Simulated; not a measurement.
# CuZr2Sb3, a composed functional: a self-consistent calculation at fixed positions

Program: an electronic-structure code (development build), plane waves with its own PAW datasets. The cell matches entry 1526689 of the Crystallography Open Database, at 0.989 times its volume per atom.

## Input

Lengths are in Å, energies in eV and positions fractional. Keys for the starting density, mixing and convergence are left out.

```yaml
crystal:
  lattice:
    - [3.92536345, 0.0, 0.0]
    - [0.0, 3.92536345, 0.0]
    - [0.0, 0.0, 8.66391191]
  atoms:
    - { symbol: Cu, position: [0.0, 0.0, 0.0], spin: 1.0 }
    - { symbol: Zr, position: [0.0, 0.5, 0.7365] }
    - { symbol: Zr, position: [0.5, 0.0, 0.2635] }
    - { symbol: Sb, position: [0.5, 0.5, 0.0] }
    - { symbol: Sb, position: [0.0, 0.5, 0.3835] }
    - { symbol: Sb, position: [0.5, 0.0, 0.6165] }
kpoints:
  mp_grid: { grid: [3, 3, 1], shift: [0, 0, 0] }
magnetization:
  spin_polarized: true
scf:
  occupations: { method: cold, width: 0.2144 }
hamiltonian:
  pseudopotentials: { kind: paw }
  xc: { preset: r2scan0, exx: 0.103 }
basis:
  ecutwfc: 500
```

## Result

The hybrid ran on the mesh above. Its free energy and density were then corrected to a 5×5×2 mesh, by adding the change that an r2SCAN run showed between the two meshes.

- Free energy: -34520.3924 eV per cell, -5753.3987 eV per atom (its zero depends on the PAW datasets)
- Valence electrons: 88
- Spin: collinear
- Total spin moment of the cell: about -0.1 μB

Electrons near each atom are the smooth valence density's integral over a sphere (radii in Å: Cu 1.40, Zr 1.40, Sb 1.40). The spheres may overlap, only waves up to 11 Å⁻¹ are summed, and the values aren't ionic charges. The spin moments are the program's own, from other spheres that don't overlap.

| Atom | Electrons | Spin moment, μB |
|---|---|---|
| Cu 1 | 18.50 | 0.16 |
| Zr 2 | 9.95 | 0.14 |
| Zr 3 | 9.95 | 0.08 |
| Sb 4 | 13.24 | 0.09 |
| Sb 5 | 13.26 | -0.01 |
| Sb 6 | 13.26 | -0.01 |

Long-wave Fourier components of the smooth valence density, as its integral over the cell times exp(-iG·r), in electrons:

| h k l | d, Å | Re | Im |
|---|---|---|---|
| 0 0 1 | 8.664 | 9.67 | 0.00 |
| 0 0 2 | 4.332 | 14.1 | 0.00 |
| 0 1 0 | 3.925 | 5.31 | 0.00 |
| 1 0 0 | 3.925 | 5.29 | 0.00 |
| 0 1 1 | 3.575 | 5.49 | -0.38 |
| 0 1 -1 | 3.575 | 5.49 | 0.38 |
| 1 0 1 | 3.575 | 5.48 | 0.39 |
| 1 0 -1 | 3.575 | 5.48 | -0.39 |
| 0 1 2 | 2.909 | 5.77 | -15.3 |
| 0 1 -2 | 2.909 | 5.77 | 15.3 |
| 1 0 2 | 2.909 | 5.76 | 15.3 |
| 1 0 -2 | 2.909 | 5.76 | -15.3 |
| 0 0 3 | 2.888 | 36.0 | 0.00 |
| 1 1 0 | 2.776 | -4.79 | 0.00 |

This state isn't known to be the ground state.
